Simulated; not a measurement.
# CeH2, PBE: a self-consistent calculation at fixed positions

Program: an electronic-structure code (development build), plane waves with its own PAW datasets. The cell is strained, with displaced atoms. It was generated, and needn't be a real material.

## Input

Lengths are in Å, energies in eV and positions fractional. Keys for the starting density, mixing and convergence are left out.

```yaml
crystal:
  lattice:
    - [-0.014685, 2.669154, 2.725537]
    - [2.855633, -0.144853, 2.855705]
    - [2.793045, 2.736734, -0.082265]
  atoms:
    - { symbol: Ce, position: [0.100044, 0.949116, 0.029573] }
    - { symbol: H, position: [0.161045, 0.327632, 0.267332] }
    - { symbol: H, position: [0.643844, 0.781352, 0.777127] }
kpoints:
  mp_grid: { grid: [6, 5, 6], shift: [0.0, 0.5, 0.0] }
magnetization:
  spin_polarized: false
scf:
  occupations: { method: gaussian, width: 0.0124 }
  lower_state_search: "off"
hamiltonian:
  pseudopotentials: { kind: paw }
  xc: pbe
basis:
  ecutwfc: 420
```

## Result

- Free energy: -6607.3005 eV per cell, -2202.4335 eV per atom (its zero depends on the PAW datasets)
- Energy extrapolated to zero smearing: -6607.3003 eV per cell
- Valence electrons: 14
- k-points at the start of the run: 92
- Spin: not polarised

Electrons near each atom are the smooth valence density's integral over a sphere (radii in Å: Ce 1.40, H 0.66). The spheres may overlap, only waves up to 11 Å⁻¹ are summed, and the values aren't ionic charges.

| Atom | Electrons |
|---|---|
| Ce 1 | 9.40 |
| H 2 | 0.67 |
| H 3 | 0.76 |

Long-wave Fourier components of the smooth valence density, as its integral over the cell times exp(-iG·r), in electrons:

| h k l | d, Å | Re | Im |
|---|---|---|---|
| 0 1 0 | 3.378 | 4.93 | 1.77 |
| 0 0 1 | 3.280 | 5.17 | -0.97 |
| 1 0 0 | 3.175 | 3.88 | -2.92 |
| 1 1 1 | 3.151 | 4.58 | -2.27 |
| 0 1 1 | 2.831 | 2.84 | 1.24 |
| 1 1 0 | 2.825 | 2.57 | -1.64 |
| 1 0 1 | 2.769 | 1.47 | -3.63 |
| 0 1 -1 | 2.057 | 2.58 | 0.66 |
| 1 2 1 | 2.015 | 2.56 | -0.49 |
| 1 -1 0 | 2.006 | 1.52 | -0.48 |
| 1 0 -1 | 1.984 | 2.11 | 0.00 |
| 1 1 2 | 1.954 | 2.05 | -0.90 |
| 2 1 1 | 1.907 | 1.19 | -0.50 |
| 1 2 0 | 1.750 | 0.96 | -0.06 |

This state isn't known to be the ground state.
